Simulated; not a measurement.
# OI, a composed functional: a self-consistent calculation at fixed positions

Program: an electronic-structure code (development build), plane waves with its own PAW datasets. The system is an isolated atom, molecule or cluster in a periodic box.

## Input

Lengths are in Å, energies in eV and positions fractional. Keys for the starting density, mixing and convergence are left out.

```yaml
crystal:
  lattice:
    - [12.69817, 0.0, 0.0]
    - [0.0, 12.951261, 0.0]
    - [0.0, 0.0, 11.919809]
  atoms:
    - { symbol: O, position: [0.198124, 0.910979, 0.402333] }
    - { symbol: I, position: [0.093876, 0.772314, 0.528659] }
kpoints:
  mp_grid: { grid: [1, 1, 1], shift: [0.0, 0.0, 0.0] }
magnetization:
  spin_polarized: false
scf:
  occupations: { method: fermi_dirac }
  lower_state_search: "off"
hamiltonian:
  pseudopotentials: { kind: paw }
  xc: { exchange: r2scan, correlation: pbe }
basis:
  ecutwfc: 500
```

## Result

- Free energy: -8088.8397 eV per cell, -4044.4199 eV per atom (its zero depends on the PAW datasets)
- Energy extrapolated to zero smearing: -8088.7268 eV per cell
- Valence electrons: 23
- k-points at the start of the run: 1
- Spin: not polarised

Electrons near each atom are the smooth valence density's integral over a sphere (radii in Å: O 0.95, I 1.40). The spheres may overlap, only waves up to 11 Å⁻¹ are summed, and the values aren't ionic charges.

| Atom | Electrons |
|---|---|
| O 1 | 5.12 |
| I 2 | 14.79 |

Long-wave Fourier components of the smooth valence density, as its integral over the cell times exp(-iG·r), in electrons:

| h k l | d, Å | Re | Im |
|---|---|---|---|
| 0 1 0 | 12.951 | 7.43 | 19.3 |
| 1 0 0 | 12.698 | 15.4 | -14.8 |
| 0 0 1 | 11.920 | -20.8 | -0.60 |
| 1 1 0 | 9.067 | 15.1 | 7.95 |
| 1 -1 0 | 9.067 | -8.18 | -19.9 |
| 0 1 1 | 8.771 | -7.20 | -20.3 |
| 0 1 -1 | 8.771 | -5.33 | -15.4 |
| 1 0 1 | 8.691 | -16.0 | 14.3 |
| 1 0 -1 | 8.691 | -12.7 | 11.9 |
| 1 1 1 | 7.216 | -17.7 | -8.84 |
| 1 1 -1 | 7.216 | -9.56 | -7.35 |
| 1 -1 1 | 7.216 | 6.74 | 17.6 |
| 1 -1 -1 | 7.216 | 8.36 | 18.4 |
| 0 2 0 | 6.476 | -11.7 | 9.26 |

This state isn't known to be the ground state.
